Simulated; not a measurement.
# FeSnAg2S4, PBE: a self-consistent calculation at fixed positions

Program: an electronic-structure code (development build), plane waves with its own PAW datasets. The cell is strained, with displaced atoms. It was generated, and needn't be a real material.

## Input

Lengths are in Å, energies in eV and positions fractional. Keys for the starting density, mixing and convergence are left out.

```yaml
crystal:
  lattice:
    - [-0.018303, 5.676519, 0.056744]
    - [5.787056, -0.018303, -0.082262]
    - [2.962912, 2.774934, -5.475179]
  atoms:
    - { symbol: Fe, position: [0.985004, 0.991901, 0.991048] }
    - { symbol: Sn, position: [0.490098, 0.49364, 0.0253] }
    - { symbol: Ag, position: [0.213297, 0.786916, 0.51627] }
    - { symbol: Ag, position: [0.751291, 0.234987, 0.492686] }
    - { symbol: S, position: [0.396122, 0.39502, 0.709945] }
    - { symbol: S, position: [0.6454, 0.13304, 0.243587] }
    - { symbol: S, position: [0.905187, 0.892003, 0.716929] }
    - { symbol: S, position: [0.154182, 0.665245, 0.220337] }
kpoints:
  mp_grid: { grid: [4, 4, 4], shift: [0.5, 0.5, 0.5] }
magnetization:
  spin_polarized: false
scf:
  occupations: { method: fermi_dirac }
  lower_state_search: "off"
hamiltonian:
  pseudopotentials: { kind: paw }
  xc: pbe
basis:
  ecutwfc: 420
```

## Result

- Free energy: -29292.6481 eV per cell, -3661.5810 eV per atom (its zero depends on the PAW datasets)
- Energy extrapolated to zero smearing: -29292.4857 eV per cell
- Valence electrons: 92
- k-points at the start of the run: 32
- Spin: not polarised

Electrons near each atom are the smooth valence density's integral over a sphere (radii in Å: Fe 1.40, Sn 1.40, Ag 1.40, S 1.32). The spheres may overlap, only waves up to 11 Å⁻¹ are summed, and the values aren't ionic charges.

| Atom | Electrons |
|---|---|
| Fe 1 | 15.30 |
| Sn 2 | 12.28 |
| Ag 3 | 18.44 |
| Ag 4 | 18.27 |
| S 5 | 5.25 |
| S 6 | 5.48 |
| S 7 | 5.77 |
| S 8 | 5.38 |

Long-wave Fourier components of the smooth valence density, as its integral over the cell times exp(-iG·r), in electrons:

| h k l | d, Å | Re | Im |
|---|---|---|---|
| 0 0 1 | 5.460 | -8.59 | -0.16 |
| 0 1 1 | 5.173 | -4.50 | 3.48 |
| 1 0 0 | 5.077 | 6.63 | 0.69 |
| 0 1 0 | 5.053 | 8.79 | 0.49 |
| 1 0 1 | 4.996 | 1.92 | 3.02 |
| 1 -1 0 | 4.064 | -5.36 | -4.71 |
| 1 1 1 | 4.039 | -7.14 | 0.51 |
| 1 -1 -1 | 3.314 | 42.9 | -5.35 |
| 1 1 2 | 3.256 | 46.7 | -11.0 |
| 1 1 0 | 3.238 | 50.1 | 15.0 |
| 1 -1 1 | 3.208 | 44.0 | 15.4 |
| 0 1 2 | 3.121 | 11.4 | 3.47 |
| 1 0 -1 | 3.092 | -1.21 | -2.61 |
| 0 1 -1 | 3.042 | 0.93 | -0.70 |

This state isn't known to be the ground state.
